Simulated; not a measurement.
# SrHg, a composed functional: a self-consistent calculation at fixed positions

Program: an electronic-structure code (development build), plane waves with its own PAW datasets. The cell is a known structure type with other elements put in, at an estimated volume. It was generated, and needn't be a real material.

## Input

Lengths are in Å, energies in eV and positions fractional. Keys for the starting density, mixing and convergence are left out.

```yaml
crystal:
  lattice:
    - [3.880766, 0.0, 0.0]
    - [0.0, 3.880766, 0.0]
    - [0.0, 0.0, 3.880766]
  atoms:
    - { symbol: Sr, position: [0.0, 0.0, 0.0] }
    - { symbol: Hg, position: [0.5, 0.5, 0.5] }
kpoints:
  mp_grid: { grid: [5, 5, 5], shift: [0.0, 0.0, 0.0] }
magnetization:
  spin_polarized: false
scf:
  occupations: { method: fermi_dirac, width: 0.0694 }
  lower_state_search: "off"
hamiltonian:
  pseudopotentials: { kind: paw }
  xc: { exchange: pbe, correlation: vwn5 }
basis:
  ecutwfc: 420
```

## Result

- Free energy: -17497.6137 eV per cell, -8748.8069 eV per atom (its zero depends on the PAW datasets)
- Energy extrapolated to zero smearing: -17497.6051 eV per cell
- Valence electrons: 30
- k-points at the start of the run: 10
- Spin: not polarised

Electrons near each atom are the smooth valence density's integral over a sphere (radii in Å: Sr 1.40, Hg 1.40). The spheres may overlap, only waves up to 11 Å⁻¹ are summed, and the values aren't ionic charges.

| Atom | Electrons |
|---|---|
| Sr 1 | 8.08 |
| Hg 2 | 18.67 |

Long-wave Fourier components of the smooth valence density, as its integral over the cell times exp(-iG·r), in electrons:

| h k l | d, Å | Re | Im |
|---|---|---|---|
| 0 0 1 | 3.881 | -9.02 | 0.00 |
| 0 1 0 | 3.881 | -9.02 | 0.00 |
| 1 0 0 | 3.881 | -9.02 | 0.00 |
| 0 1 1 | 2.744 | 15.7 | 0.00 |
| 0 1 -1 | 2.744 | 15.7 | 0.00 |
| 1 0 1 | 2.744 | 15.7 | 0.00 |
| 1 0 -1 | 2.744 | 15.7 | 0.00 |
| 1 1 0 | 2.744 | 15.7 | 0.00 |
| 1 -1 0 | 2.744 | 15.7 | 0.00 |
| 1 1 1 | 2.241 | -6.01 | 0.00 |
| 1 1 -1 | 2.241 | -6.01 | 0.00 |
| 1 -1 1 | 2.241 | -6.01 | 0.00 |
| 1 -1 -1 | 2.241 | -6.01 | 0.00 |
| 0 0 2 | 1.940 | 9.49 | 0.00 |

This state isn't known to be the ground state.
